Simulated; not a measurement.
# V2Ta, LDA: a self-consistent calculation at fixed positions

Program: an electronic-structure code (development build), plane waves with its own PAW datasets. The cell is a known structure type with other elements put in, at an estimated volume. It was generated, and needn't be a real material.

## Input

Lengths are in Å, energies in eV and positions fractional. Keys for the starting density, mixing and convergence are left out.

```yaml
crystal:
  lattice:
    - [0.0, 3.27999126, 0.0]
    - [3.27999126, 0.0, 0.0]
    - [1.63999563, 1.63999563, -4.12593845]
  atoms:
    - { symbol: V, position: [0.333, 0.333, 0.334], spin: 2, spin_axis: [0.34649, 0.34649, -0.87171] }
    - { symbol: V, position: [0.667, 0.667, 0.666], spin: 2, spin_axis: [0.34649, 0.34649, -0.87171] }
    - { symbol: Ta, position: [0.0, 0.0, 0.0] }
kpoints:
  mp_grid: { grid: [6, 6, 4], shift: [0.0, 0.0, 0.0] }
magnetization:
  noncollinear: true
  spin_orbit: false
scf:
  occupations: { method: methfessel_paxton, width: 0.0577 }
hamiltonian:
  pseudopotentials: { kind: paw }
  xc: lda
basis:
  ecutwfc: 420
```

## Result

- Free energy: -15403.0646 eV per cell, -5134.3549 eV per atom (its zero depends on the PAW datasets)
- Energy extrapolated to zero smearing: -15403.0645 eV per cell
- Valence electrons: 39
- k-points at the start of the run: 47
- Spin: spinor wavefunctions, with every site's spin moment under 0.01 μB

Electrons near each atom are the smooth valence density's integral over a sphere (radii in Å: V 1.40, Ta 1.40). The spheres may overlap, only waves up to 11 Å⁻¹ are summed, and the values aren't ionic charges.

| Atom | Electrons |
|---|---|
| V 1 | 12.52 |
| V 2 | 12.52 |
| Ta 3 | 11.52 |

Long-wave Fourier components of the smooth valence density, as its integral over the cell times exp(-iG·r), in electrons:

| h k l | d, Å | Re | Im |
|---|---|---|---|
| 0 0 1 | 4.126 | -1.27 | 0.00 |
| 0 1 0 | 3.048 | -1.72 | 0.00 |
| 0 1 1 | 3.048 | -1.72 | 0.00 |
| 1 0 0 | 3.048 | -1.72 | 0.00 |
| 1 0 1 | 3.048 | -1.72 | 0.00 |
| 1 1 1 | 2.319 | 17.9 | 0.00 |
| 1 -1 0 | 2.319 | 17.9 | 0.00 |
| 0 1 2 | 2.108 | 15.8 | 0.00 |
| 0 1 -1 | 2.108 | 15.8 | 0.00 |
| 1 0 2 | 2.108 | 15.8 | 0.00 |
| 1 0 -1 | 2.108 | 15.8 | 0.00 |
| 0 0 2 | 2.063 | -2.10 | 0.00 |
| 1 1 0 | 2.022 | -2.24 | 0.00 |
| 1 1 2 | 2.022 | -2.24 | 0.00 |

This state isn't known to be the ground state.
